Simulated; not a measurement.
# C2Rh3Er, r2SCAN: a self-consistent calculation at fixed positions

Program: an electronic-structure code (development build), plane waves with its own PAW datasets. The cell is a known structure type with other elements put in, at an estimated volume. It was generated, and needn't be a real material.

## Input

Lengths are in Å, energies in eV and positions fractional. Keys for the starting density, mixing and convergence are left out.

```yaml
crystal:
  lattice:
    - [5.426546, 0.0, 0.0]
    - [2.713273, -4.704712, 0.0]
    - [0.065151, 0.0, -3.110377]
  atoms:
    - { symbol: C, position: [0.333, 0.334, 0.0] }
    - { symbol: C, position: [0.667, 0.666, 0.0] }
    - { symbol: Rh, position: [0.5, 0.5, 0.5] }
    - { symbol: Rh, position: [0.0, 0.5, 0.5] }
    - { symbol: Rh, position: [0.5, 0.0, 0.5] }
    - { symbol: Er, position: [0.0, 0.0, 0.0] }
kpoints:
  mp_grid: { grid: [4, 4, 6], shift: [0.0, 0.5, 0.5] }
magnetization:
  spin_polarized: false
scf:
  occupations: { method: fermi_dirac }
  lower_state_search: standard
hamiltonian:
  pseudopotentials: { kind: paw }
  xc: r2scan
basis:
  ecutwfc: 500
```

## Result

- Free energy: -31846.1018 eV per cell, -5307.6836 eV per atom (its zero depends on the PAW datasets)
- Energy extrapolated to zero smearing: -31845.8750 eV per cell
- Valence electrons: 81
- k-points at the start of the run: 30
- Spin: not polarised

Electrons near each atom are the smooth valence density's integral over a sphere (radii in Å: C 1.06, Rh 1.40, Er 1.40). The spheres may overlap, only waves up to 11 Å⁻¹ are summed, and the values aren't ionic charges.

| Atom | Electrons |
|---|---|
| C 1 | 3.70 |
| C 2 | 3.70 |
| Rh 3 | 16.57 |
| Rh 4 | 16.57 |
| Rh 5 | 16.57 |
| Er 6 | 20.04 |

Long-wave Fourier components of the smooth valence density, as its integral over the cell times exp(-iG·r), in electrons:

| h k l | d, Å | Re | Im |
|---|---|---|---|
| 0 1 0 | 4.705 | 0.97 | 0.00 |
| 1 0 0 | 4.700 | 1.00 | 0.00 |
| 1 1 0 | 4.700 | 1.00 | 0.00 |
| 0 0 1 | 3.110 | -13.4 | 0.00 |
| 1 2 0 | 2.715 | 7.66 | 0.00 |
| 1 -1 0 | 2.715 | 7.66 | 0.00 |
| 2 1 0 | 2.713 | 7.64 | 0.00 |
| 1 0 1 | 2.616 | 20.7 | 0.00 |
| 1 1 1 | 2.616 | 20.7 | 0.00 |
| 0 1 1 | 2.595 | 20.5 | 0.00 |
| 0 1 -1 | 2.595 | 20.5 | 0.00 |
| 1 0 -1 | 2.572 | 20.4 | 0.00 |
| 1 1 -1 | 2.572 | 20.4 | 0.00 |
| 0 2 0 | 2.352 | 35.5 | 0.00 |

This state isn't known to be the ground state.
